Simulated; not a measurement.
# Cr4O6, PBE: a self-consistent calculation at fixed positions

Program: an electronic-structure code (development build), plane waves with its own PAW datasets. The cell is strained, with displaced atoms. It was generated, and needn't be a real material.

## Input

Lengths are in Å, energies in eV and positions fractional. Keys for the starting density, mixing and convergence are left out.

```yaml
crystal:
  lattice:
    - [4.789038, 0.061767, -0.139713]
    - [-2.341028, 4.031244, -0.04319]
    - [-0.164471, -2.828429, 4.395449]
  atoms:
    - { symbol: Cr, position: [0.34173, 0.684148, 0.048887] }
    - { symbol: Cr, position: [0.165182, 0.341579, 0.463759] }
    - { symbol: Cr, position: [0.662842, 0.324879, 0.997973] }
    - { symbol: Cr, position: [0.84491, 0.714197, 0.563065] }
    - { symbol: O, position: [0.574093, 0.499886, 0.781659] }
    - { symbol: O, position: [0.245006, 0.827332, 0.739366] }
    - { symbol: O, position: [0.916995, 0.153629, 0.754024] }
    - { symbol: O, position: [0.402854, 0.497605, 0.25507] }
    - { symbol: O, position: [0.797052, 0.191299, 0.273287] }
    - { symbol: O, position: [0.056038, 0.805933, 0.230613] }
kpoints:
  mp_grid: { grid: [5, 5, 4], shift: [0.0, 0.0, 0.5] }
magnetization:
  spin_polarized: false
scf:
  occupations: { method: fermi_dirac }
  lower_state_search: "off"
hamiltonian:
  pseudopotentials: { kind: paw }
  xc: pbe
basis:
  ecutwfc: 420
```

## Result

- Free energy: -16914.2610 eV per cell, -1691.4261 eV per atom (its zero depends on the PAW datasets)
- Energy extrapolated to zero smearing: -16914.1007 eV per cell
- Valence electrons: 92
- k-points at the start of the run: 50
- Spin: not polarised

Electrons near each atom are the smooth valence density's integral over a sphere (radii in Å: Cr 1.40, O 0.95). The spheres may overlap, only waves up to 11 Å⁻¹ are summed, and the values aren't ionic charges.

| Atom | Electrons |
|---|---|
| Cr 1 | 14.97 |
| Cr 2 | 15.93 |
| Cr 3 | 15.30 |
| Cr 4 | 15.39 |
| O 5 | 5.81 |
| O 6 | 5.91 |
| O 7 | 5.90 |
| O 8 | 5.91 |
| O 9 | 5.99 |
| O 10 | 5.86 |

Long-wave Fourier components of the smooth valence density, as its integral over the cell times exp(-iG·r), in electrons:

| h k l | d, Å | Re | Im |
|---|---|---|---|
| 0 0 1 | 4.310 | 1.18 | -1.46 |
| 0 1 -1 | 3.932 | 1.23 | -3.66 |
| 1 -1 0 | 3.913 | 1.35 | 2.69 |
| 1 0 0 | 3.875 | 2.10 | -0.29 |
| 1 0 -1 | 3.632 | -14.0 | 0.57 |
| 1 -1 1 | 3.415 | -11.6 | -0.30 |
| 0 1 0 | 3.355 | -17.4 | 1.91 |
| 0 1 -2 | 2.598 | -27.4 | -1.31 |
| 1 -1 -1 | 2.561 | -23.0 | -5.98 |
| 1 0 1 | 2.461 | -22.7 | 1.72 |
| 2 -1 0 | 2.391 | 20.1 | 2.21 |
| 1 1 -1 | 2.378 | 21.2 | -1.17 |
| 1 -2 1 | 2.330 | 19.0 | 2.88 |
| 1 0 -2 | 2.278 | -3.66 | 0.88 |

This state isn't known to be the ground state.
